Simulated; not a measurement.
# FeNi, PBE with spin-orbit coupling: a self-consistent calculation at fixed positions

Program: an electronic-structure code (development build), plane waves with its own PAW datasets. The cell is a known structure type with other elements put in, at an estimated volume. It was generated, and needn't be a real material.

## Input

Lengths are in Å, energies in eV and positions fractional. Keys for the starting density, mixing and convergence are left out.

```yaml
crystal:
  lattice:
    - [2.50079213, 0.0, 0.0]
    - [0.0, 2.50079213, 0.0]
    - [0.0, 0.0, 3.53665415]
  atoms:
    - { symbol: Fe, position: [0.0, 0.0, 0.0], spin: 3.8, spin_axis: [0.0, 0.0, 1.0] }
    - { symbol: Ni, position: [0.5, 0.5, 0.5], spin: 1.9, spin_axis: [0.31974, 0.0, -0.94751] }
kpoints:
  mp_grid: { grid: [7, 7, 5], shift: [0.0, 0.0, 0.5] }
magnetization:
  noncollinear: true
  spin_orbit: true
scf:
  occupations: { method: fermi_dirac }
hamiltonian:
  pseudopotentials: { kind: paw_fr }
  xc: pbe
basis:
  ecutwfc: 420
```

## Result

The moments were held by a constraint that the input above leaves out: spin_locking {"lock_directions": true}.

- Free energy: -10320.6879 eV per cell, -5160.3439 eV per atom (its zero depends on the PAW datasets)
- Energy extrapolated to zero smearing: -10320.6411 eV per cell
- Valence electrons: 34
- k-points at the start of the run: 72
- Spin: spinor wavefunctions
- Total spin moment of the cell: about (0.0, 0.0, 2.5) μB

Electrons near each atom are the smooth valence density's integral over a sphere (radii in Å: Fe 1.40, Ni 1.38). The spheres may overlap, only waves up to 11 Å⁻¹ are summed, and the values aren't ionic charges. The spin moments are the program's own, under a smooth weight round each atom that overlaps its neighbours', so an atom can show some of a neighbour's spin and they needn't add up to the total.

| Atom | Electrons | Spin moment (x, y, z), μB |
|---|---|---|
| Fe 1 | 15.99 | 0.00, 0.00, 2.44 |
| Ni 2 | 18.09 | 0.00, 0.00, 0.05 |

Long-wave Fourier components of the smooth valence density, as its integral over the cell times exp(-iG·r), in electrons:

| h k l | d, Å | Re | Im |
|---|---|---|---|
| 0 0 1 | 3.537 | -2.17 | 0.00 |
| 0 1 0 | 2.501 | -2.19 | 0.00 |
| 1 0 0 | 2.501 | -2.19 | 0.00 |
| 0 1 1 | 2.042 | 19.1 | 0.00 |
| 0 1 -1 | 2.042 | 19.1 | 0.00 |
| 1 0 1 | 2.042 | 19.1 | 0.00 |
| 1 0 -1 | 2.042 | 19.1 | 0.00 |
| 0 0 2 | 1.768 | 16.7 | 0.00 |
| 1 1 0 | 1.768 | 16.6 | 0.00 |
| 1 -1 0 | 1.768 | 16.6 | 0.00 |
| 1 1 1 | 1.582 | -1.92 | 0.00 |
| 1 1 -1 | 1.582 | -1.92 | 0.00 |
| 1 -1 1 | 1.582 | -1.92 | 0.00 |
| 1 -1 -1 | 1.582 | -1.92 | 0.00 |
